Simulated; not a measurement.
# BiSb2Tl, PBE: a self-consistent calculation at fixed positions

Program: an electronic-structure code (development build), plane waves with its own PAW datasets. The cell is a known structure type with other elements put in, at an estimated volume. It was generated, and needn't be a real material.

## Input

Lengths are in Å, energies in eV and positions fractional. Keys for the starting density, mixing and convergence are left out.

```yaml
crystal:
  lattice:
    - [1.243021, -4.292506, 0.0]
    - [1.243021, -1.966276, -3.815674]
    - [8.033091, 0.0, 0.0]
  atoms:
    - { symbol: Bi, position: [0.5, 0.5, 0.5] }
    - { symbol: Sb, position: [0.75, 0.75, 0.75] }
    - { symbol: Sb, position: [0.25, 0.25, 0.25] }
    - { symbol: Tl, position: [0.0, 0.0, 0.0] }
kpoints:
  mp_grid: { grid: [5, 5, 3], shift: [0.0, 0.0, 0.0] }
magnetization:
  spin_polarized: false
scf:
  occupations: { method: fermi_dirac }
  lower_state_search: "off"
hamiltonian:
  pseudopotentials: { kind: paw }
  xc: pbe
basis:
  ecutwfc: 420
```

## Result

- Free energy: -36809.2343 eV per cell, -9202.3086 eV per atom (its zero depends on the PAW datasets)
- Energy extrapolated to zero smearing: -36809.1798 eV per cell
- Valence electrons: 58
- k-points at the start of the run: 24
- Spin: not polarised

Electrons near each atom are the smooth valence density's integral over a sphere (radii in Å: Bi 1.40, Sb 1.40, Tl 1.40). The spheres may overlap, only waves up to 11 Å⁻¹ are summed, and the values aren't ionic charges.

| Atom | Electrons |
|---|---|
| Bi 1 | 12.73 |
| Sb 2 | 12.98 |
| Sb 3 | 12.98 |
| Tl 4 | 11.23 |

Long-wave Fourier components of the smooth valence density, as its integral over the cell times exp(-iG·r), in electrons:

| h k l | d, Å | Re | Im |
|---|---|---|---|
| 0 0 1 | 7.607 | -1.72 | 0.00 |
| 0 1 0 | 3.816 | -1.21 | 0.00 |
| 1 0 0 | 3.816 | -1.21 | 0.00 |
| 1 1 1 | 3.816 | -1.21 | 0.00 |
| 0 0 2 | 3.804 | -2.71 | 0.00 |
| 0 1 1 | 3.665 | -2.74 | 0.00 |
| 1 1 0 | 3.665 | -2.75 | 0.00 |
| 1 0 1 | 3.665 | -2.74 | 0.00 |
| 0 1 -1 | 3.203 | 34.4 | 0.00 |
| 1 1 2 | 3.203 | 34.4 | 0.00 |
| 1 0 -1 | 3.203 | 34.4 | 0.00 |
| 0 1 2 | 2.952 | -0.95 | 0.00 |
| 1 0 2 | 2.952 | -0.95 | 0.00 |
| 1 1 -1 | 2.952 | -0.95 | 0.00 |

This state isn't known to be the ground state.
